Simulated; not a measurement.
# Si2TbRh2, PBE: a self-consistent calculation at fixed positions

Program: an electronic-structure code (development build), plane waves with its own PAW datasets. The cell matches entry 1538975 of the Crystallography Open Database, at 1.010 times its volume per atom.

## Input

Lengths are in Å, energies in eV and positions fractional. Keys for the starting density, mixing and convergence are left out.

```yaml
crystal:
  lattice:
    - [0.0, 4.044803, 0.0]
    - [4.044803, 0.0, 0.0]
    - [2.022401, 2.022401, -4.997053]
  atoms:
    - { symbol: Si, position: [0.375, 0.375, 0.25] }
    - { symbol: Si, position: [0.625, 0.625, 0.75] }
    - { symbol: Tb, position: [0.0, 0.0, 0.0] }
    - { symbol: Rh, position: [0.75, 0.25, 0.5] }
    - { symbol: Rh, position: [0.25, 0.75, 0.5] }
kpoints:
  mp_grid: { grid: [5, 5, 4], shift: [0.0, 0.0, 0.0] }
magnetization:
  spin_polarized: false
scf:
  occupations: { method: fermi_dirac }
  lower_state_search: "off"
hamiltonian:
  pseudopotentials: { kind: paw }
  xc: pbe
basis:
  ecutwfc: 420
```

## Result

- Free energy: -24021.4987 eV per cell, -4804.2997 eV per atom (its zero depends on the PAW datasets)
- Energy extrapolated to zero smearing: -24021.0695 eV per cell
- Valence electrons: 61
- k-points at the start of the run: 33
- Spin: not polarised

Electrons near each atom are the smooth valence density's integral over a sphere (radii in Å: Si 1.40, Tb 1.40, Rh 1.40). The spheres may overlap, only waves up to 11 Å⁻¹ are summed, and the values aren't ionic charges.

| Atom | Electrons |
|---|---|
| Si 1 | 3.92 |
| Si 2 | 3.92 |
| Tb 3 | 16.88 |
| Rh 4 | 16.61 |
| Rh 5 | 16.61 |

Long-wave Fourier components of the smooth valence density, as its integral over the cell times exp(-iG·r), in electrons:

| h k l | d, Å | Re | Im |
|---|---|---|---|
| 0 0 1 | 4.997 | -13.1 | 0.00 |
| 0 1 0 | 3.749 | 11.0 | 0.00 |
| 0 1 1 | 3.749 | 11.0 | 0.00 |
| 1 0 0 | 3.749 | 11.0 | 0.00 |
| 1 0 1 | 3.749 | 11.0 | 0.00 |
| 1 1 1 | 2.860 | -7.52 | 0.00 |
| 1 -1 0 | 2.860 | -7.52 | 0.00 |
| 0 1 -1 | 2.571 | 11.1 | 0.00 |
| 1 0 -1 | 2.571 | 11.1 | 0.00 |
| 0 1 2 | 2.571 | 11.1 | 0.00 |
| 1 0 2 | 2.571 | 11.1 | 0.00 |
| 0 0 2 | 2.498 | 26.6 | 0.00 |
| 1 1 0 | 2.482 | 27.6 | 0.00 |
| 1 1 2 | 2.482 | 27.6 | 0.00 |

This state isn't known to be the ground state.
